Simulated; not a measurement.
# Sr4Si4N8, a composed functional: a self-consistent calculation at fixed positions

Program: an electronic-structure code (development build), plane waves with its own PAW datasets. The cell is a known structure type with other elements put in, at an estimated volume, with no exact symmetry. It was generated, and needn't be a real material.

## Input

Lengths are in Å, energies in eV and positions fractional. Keys for the starting density, mixing and convergence are left out.

```yaml
crystal:
  lattice:
    - [5.89008634, -0.02574311, 0.01101019]
    - [-0.0313767, 7.18122972, -0.01167014]
    - [-2.15109536, 0.0013639, 4.96562909]
  atoms:
    - { symbol: Sr, position: [0.353907, 0.560278, 0.165252] }
    - { symbol: Sr, position: [0.62802, 0.107019, 0.299205] }
    - { symbol: Sr, position: [0.638311, 0.402205, 0.810577] }
    - { symbol: Sr, position: [0.316283, 0.93621, 0.648922] }
    - { symbol: Si, position: [0.097793, 0.120402, 0.015294] }
    - { symbol: Si, position: [0.932002, 0.64352, 0.479465] }
    - { symbol: Si, position: [0.922584, 0.838918, 0.951342] }
    - { symbol: Si, position: [0.098361, 0.359058, 0.548321] }
    - { symbol: "N", position: [0.24978, 0.602174, 0.573652] }
    - { symbol: "N", position: [0.751989, 0.074538, 0.923307] }
    - { symbol: "N", position: [0.790935, 0.403634, 0.381888] }
    - { symbol: "N", position: [0.212897, 0.902982, 0.108816] }
    - { symbol: "N", position: [0.231191, 0.232647, 0.364661] }
    - { symbol: "N", position: [0.826372, 0.733709, 0.120921] }
    - { symbol: "N", position: [0.793295, 0.791387, 0.617198] }
    - { symbol: "N", position: [0.260454, 0.262983, 0.894721] }
kpoints:
  mp_grid: { grid: [4, 3, 4], shift: [0.5, 0.0, 0.0] }
magnetization:
  spin_polarized: false
scf:
  occupations: { method: fermi_dirac, width: 0.0289 }
  lower_state_search: "off"
hamiltonian:
  pseudopotentials: { kind: paw }
  xc: { exchange: b88, correlation: pbe }
basis:
  ecutwfc: 420
```

## Result

- Free energy: -19876.3336 eV per cell, -1242.2709 eV per atom (its zero depends on the PAW datasets)
- Energy extrapolated to zero smearing: -19876.3336 eV per cell
- Valence electrons: 96
- k-points at the start of the run: 24
- Spin: not polarised

Electrons near each atom are the smooth valence density's integral over a sphere (radii in Å: Sr 1.40, Si 1.40, N 1.02). The spheres may overlap, only waves up to 11 Å⁻¹ are summed, and the values aren't ionic charges.

| Atom | Electrons |
|---|---|
| Sr 1 | 8.15 |
| Sr 2 | 8.26 |
| Sr 3 | 8.17 |
| Sr 4 | 8.19 |
| Si 5 | 5.47 |
| Si 6 | 5.37 |
| Si 7 | 7.00 |
| Si 8 | 5.37 |
| N 9 | 5.05 |
| N 10 | 4.95 |
| N 11 | 5.12 |
| N 12 | 5.28 |
| N 13 | 5.05 |
| N 14 | 5.27 |
| N 15 | 5.16 |
| N 16 | 5.12 |

Long-wave Fourier components of the smooth valence density, as the integral over the cell of the density times exp(-iG·r), in electrons:

| h k l | d, Å | Re | Im |
|---|---|---|---|
| 0 1 0 | 7.181 | 1.04 | -2.54 |
| 1 0 0 | 5.409 | -2.99 | -3.01 |
| 0 0 1 | 4.970 | 0.59 | -2.28 |
| 1 0 -1 | 4.702 | -0.23 | 2.24 |
| 1 -1 0 | 4.340 | 1.48 | -6.43 |
| 1 1 0 | 4.301 | 1.01 | 6.04 |
| 0 1 -1 | 4.093 | 5.91 | -2.07 |
| 0 1 1 | 4.080 | 3.71 | 0.09 |
| 1 -1 -1 | 3.943 | 5.78 | -2.43 |
| 1 1 -1 | 3.925 | 3.61 | 2.97 |
| 0 2 0 | 3.591 | 0.78 | 1.22 |
| 1 0 1 | 3.099 | -0.76 | 0.85 |
| 1 -2 0 | 3.004 | -6.59 | -4.57 |
| 1 2 0 | 2.979 | -9.04 | 0.47 |

This state isn't known to be the ground state.
